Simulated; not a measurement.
# Gd2Mo2C3, PBE with spin-orbit coupling: a self-consistent calculation at fixed positions

Program: an electronic-structure code (development build), plane waves with its own PAW datasets. The cell is strained, with displaced atoms. It was generated, and needn't be a real material.

## Input

Lengths are in Å, energies in eV and positions fractional. Keys for the starting density, mixing and convergence are left out.

```yaml
crystal:
  lattice:
    - [-0.07258, 3.404275, -0.031369]
    - [5.858285, -1.830436, 0.280349]
    - [1.979979, 0.000624, -5.361088]
  atoms:
    - { symbol: Gd, position: [0.354156, 0.757603, 0.80241], spin: 7, spin_axis: [-0.02131, 0.99973, -0.00921] }
    - { symbol: Gd, position: [0.566372, 0.200189, 0.174176], spin: 7, spin_axis: [-0.02131, 0.99973, -0.00921] }
    - { symbol: Mo, position: [0.180368, 0.343628, 0.664733], spin: 2, spin_axis: [-0.02131, 0.99973, -0.00921] }
    - { symbol: Mo, position: [0.843302, 0.683675, 0.331894], spin: 2, spin_axis: [-0.02131, 0.99973, -0.00921] }
    - { symbol: C, position: [0.199926, 0.489735, 0.229449] }
    - { symbol: C, position: [0.795457, 0.514176, 0.726535] }
    - { symbol: C, position: [0.995567, 0.966351, 0.000588] }
kpoints:
  mp_grid: { grid: [6, 3, 4], shift: [0.0, 0.5, 0.5] }
magnetization:
  noncollinear: true
  spin_orbit: true
scf:
  occupations: { method: fermi_dirac }
hamiltonian:
  pseudopotentials: { kind: paw_fr }
  xc: pbe
total_charge: 1
basis:
  ecutwfc: 420
```

## Result

The moments were held by a constraint that the input above leaves out: spin_locking {"lock_directions": true}.

- Free energy: -29366.8588 eV per cell, -4195.2655 eV per atom (its zero depends on the PAW datasets)
- Energy extrapolated to zero smearing: -29366.7948 eV per cell
- Valence electrons: 75
- k-points at the start of the run: 72
- Spin: spinor wavefunctions
- Total spin moment of the cell: about (-0.3, 13.9, -0.1) μB

Electrons near each atom are the smooth valence density's integral over a sphere (radii in Å: Gd 1.40, Mo 1.40, C 1.06). The spheres may overlap, only waves up to 11 Å⁻¹ are summed, and the values aren't ionic charges. The spin moments are the program's own, under a smooth weight round each atom that overlaps its neighbours', so an atom can show some of a neighbour's spin and they needn't add up to the total.

| Atom | Electrons | Spin moment (x, y, z), μB |
|---|---|---|
| Gd 1 | 15.98 | -0.14, 6.57, -0.06 |
| Gd 2 | 15.76 | -0.14, 6.61, -0.06 |
| Mo 3 | 12.75 | 0.00, 0.00, 0.00 |
| Mo 4 | 12.73 | 0.00, 0.01, 0.00 |
| C 5 | 3.68 | 0.00, 0.04, 0.00 |
| C 6 | 4.03 | 0.00, 0.11, 0.00 |
| C 7 | 3.63 | 0.00, 0.01, 0.00 |

Long-wave Fourier components of the smooth valence density, as its integral over the cell times exp(-iG·r), in electrons:

| h k l | d, Å | Re | Im |
|---|---|---|---|
| 0 1 0 | 5.549 | -9.34 | 2.53 |
| 0 0 1 | 5.445 | 3.60 | 0.74 |
| 0 1 1 | 4.657 | 1.31 | -5.75 |
| 0 1 -1 | 3.404 | 16.8 | 2.76 |
| 1 -1 0 | 3.295 | -6.43 | -2.36 |
| 1 0 0 | 3.211 | -4.62 | -4.82 |
| 1 -1 -1 | 2.918 | 11.2 | 0.39 |
| 1 0 1 | 2.899 | 10.4 | 0.55 |
| 0 2 1 | 2.846 | -16.9 | -2.44 |
| 0 1 2 | 2.804 | -16.6 | -2.45 |
| 0 2 0 | 2.774 | -18.6 | -2.70 |
| 1 -1 1 | 2.730 | -24.6 | -3.35 |
| 0 0 2 | 2.723 | -21.9 | -3.33 |
| 1 0 -1 | 2.650 | -23.5 | -2.12 |
